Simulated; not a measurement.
# O4BrPrBi2, LDA: a self-consistent calculation at fixed positions

Program: an electronic-structure code (development build), plane waves with its own PAW datasets. The cell is a known structure type with other elements put in, then strained and with its atoms displaced. It was generated, and needn't be a real material.

## Input

Lengths are in Å, energies in eV and positions fractional. Keys for the starting density, mixing and convergence are left out.

```yaml
crystal:
  lattice:
    - [3.837887, 0.047422, -0.003667]
    - [0.047422, 3.795105, -0.004545]
    - [-0.008888, -0.011015, 9.639677]
  atoms:
    - { symbol: O, position: [0.502372, 0.004479, 0.8516] }
    - { symbol: O, position: [0.003307, 0.505812, 0.845198] }
    - { symbol: O, position: [0.50606, 0.001398, 0.147895] }
    - { symbol: O, position: [0.008987, 0.508576, 0.158257] }
    - { symbol: Br, position: [0.999957, 0.006634, 0.497137] }
    - { symbol: Pr, position: [0.004555, 0.014269, 0.002371] }
    - { symbol: Bi, position: [0.499773, 0.527133, 0.734161] }
    - { symbol: Bi, position: [0.513343, 0.491928, 0.260429] }
kpoints:
  mp_grid: { grid: [5, 5, 2], shift: [0.0, 0.5, 0.0] }
magnetization:
  spin_polarized: false
scf:
  occupations: { method: fermi_dirac, width: 0.0104 }
  lower_state_search: "off"
hamiltonian:
  pseudopotentials: { kind: paw }
  xc: lda
basis:
  ecutwfc: 420
```

## Result

- Free energy: -35843.3311 eV per cell, -4480.4164 eV per atom (its zero depends on the PAW datasets)
- Energy extrapolated to zero smearing: -35843.3242 eV per cell
- Valence electrons: 74
- k-points at the start of the run: 26
- Spin: not polarised

Electrons near each atom are the smooth valence density's integral over a sphere (radii in Å: O 0.95, Br 1.40, Pr 1.40, Bi 1.40). The spheres may overlap, only waves up to 11 Å⁻¹ are summed, and the values aren't ionic charges.

| Atom | Electrons |
|---|---|
| O 1 | 5.69 |
| O 2 | 5.69 |
| O 3 | 5.71 |
| O 4 | 5.72 |
| Br 5 | 6.02 |
| Pr 6 | 10.53 |
| Bi 7 | 12.82 |
| Bi 8 | 12.89 |

Long-wave Fourier components of the smooth valence density, as its integral over the cell times exp(-iG·r), in electrons:

| h k l | d, Å | Re | Im |
|---|---|---|---|
| 0 0 1 | 9.640 | 16.5 | -0.39 |
| 0 0 2 | 4.820 | -15.3 | -0.73 |
| 1 0 0 | 3.837 | -7.70 | 0.46 |
| 0 1 0 | 3.794 | -7.59 | 0.57 |
| 1 0 -1 | 3.567 | 3.70 | -0.07 |
| 1 0 1 | 3.563 | 5.12 | -0.55 |
| 0 1 -1 | 3.533 | 7.04 | -0.50 |
| 0 1 1 | 3.528 | 3.37 | -0.40 |
| 0 0 3 | 3.213 | -11.0 | 0.02 |
| 1 0 -2 | 3.005 | 23.2 | -1.28 |
| 1 0 2 | 2.999 | 22.9 | -0.18 |
| 0 1 -2 | 2.985 | 24.1 | -1.97 |
| 0 1 2 | 2.978 | 24.9 | -1.27 |
| 1 1 0 | 2.732 | 4.38 | -1.01 |

This state isn't known to be the ground state.
